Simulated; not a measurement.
# NRhMn3, a composed functional: a self-consistent calculation at fixed positions

Program: an electronic-structure code (development build), plane waves with its own PAW datasets. The cell matches entry 1537736 of the Crystallography Open Database, at 1.033 times its volume per atom.

## Input

Lengths are in Å, energies in eV and positions fractional. Keys for the starting density, mixing and convergence are left out.

```yaml
crystal:
  lattice:
    - [3.97914208, 0.0, 0.0]
    - [0.0, 3.97914208, 0.0]
    - [0.0, 0.0, 3.97914208]
  atoms:
    - { symbol: "N", position: [0.0, 0.0, 0.0] }
    - { symbol: Rh, position: [0.5, 0.5, 0.5], spin: 0.7 }
    - { symbol: Mn, position: [0.0, 0.5, 0.5], spin: 3.15 }
    - { symbol: Mn, position: [0.5, 0.0, 0.5], spin: 3.15 }
    - { symbol: Mn, position: [0.5, 0.5, 0.0], spin: 3.15 }
  symmetry: { detect: false, time_reversal: true }
kpoints:
  mp_grid: { grid: [5, 5, 5], shift: [0, 0, 0] }
magnetization:
  spin_polarized: true
scf:
  occupations: { method: fermi_dirac, width: 0.0397 }
hamiltonian:
  pseudopotentials: { kind: paw }
  xc: { preset: r2scan0, exx: 0.129 }
basis:
  ecutwfc: 500
```

## Result

- Free energy: -18493.2287 eV per cell, -3698.6457 eV per atom (its zero depends on the PAW datasets)
- Valence electrons: 67
- Spin: collinear
- Total spin moment of the cell: about 4.8 μB

Electrons near each atom are the smooth valence density's integral over a sphere (radii in Å: N 1.02, Rh 1.40, Mn 1.40). The spheres may overlap, only waves up to 11 Å⁻¹ are summed, and the values aren't ionic charges. The spin moments are the program's own, from other spheres that don't overlap.

| Atom | Electrons | Spin moment, μB |
|---|---|---|
| N 1 | 4.39 | 0.44 |
| Rh 2 | 19.27 | 0.20 |
| Mn 3 | 15.74 | -3.49 |
| Mn 4 | 15.76 | 3.55 |
| Mn 5 | 15.76 | 3.55 |

Long-wave Fourier components of the smooth valence density, as its integral over the cell times exp(-iG·r), in electrons:

| h k l | d, Å | Re | Im |
|---|---|---|---|
| 0 0 1 | 3.979 | -20.9 | 0.00 |
| 0 1 0 | 3.979 | -20.9 | 0.00 |
| 1 0 0 | 3.979 | -20.9 | 0.00 |
| 0 1 1 | 2.814 | 3.49 | 0.00 |
| 0 1 -1 | 2.814 | 3.49 | 0.00 |
| 1 0 1 | 2.814 | 3.57 | 0.00 |
| 1 0 -1 | 2.814 | 3.57 | 0.00 |
| 1 1 0 | 2.814 | 3.57 | 0.00 |
| 1 -1 0 | 2.814 | 3.57 | 0.00 |
| 1 1 1 | 2.297 | 20.0 | 0.00 |
| 1 1 -1 | 2.297 | 20.0 | 0.00 |
| 1 -1 1 | 2.297 | 20.0 | 0.00 |
| 1 -1 -1 | 2.297 | 20.0 | 0.00 |
| 0 0 2 | 1.990 | 31.2 | 0.00 |

This state isn't known to be the ground state.
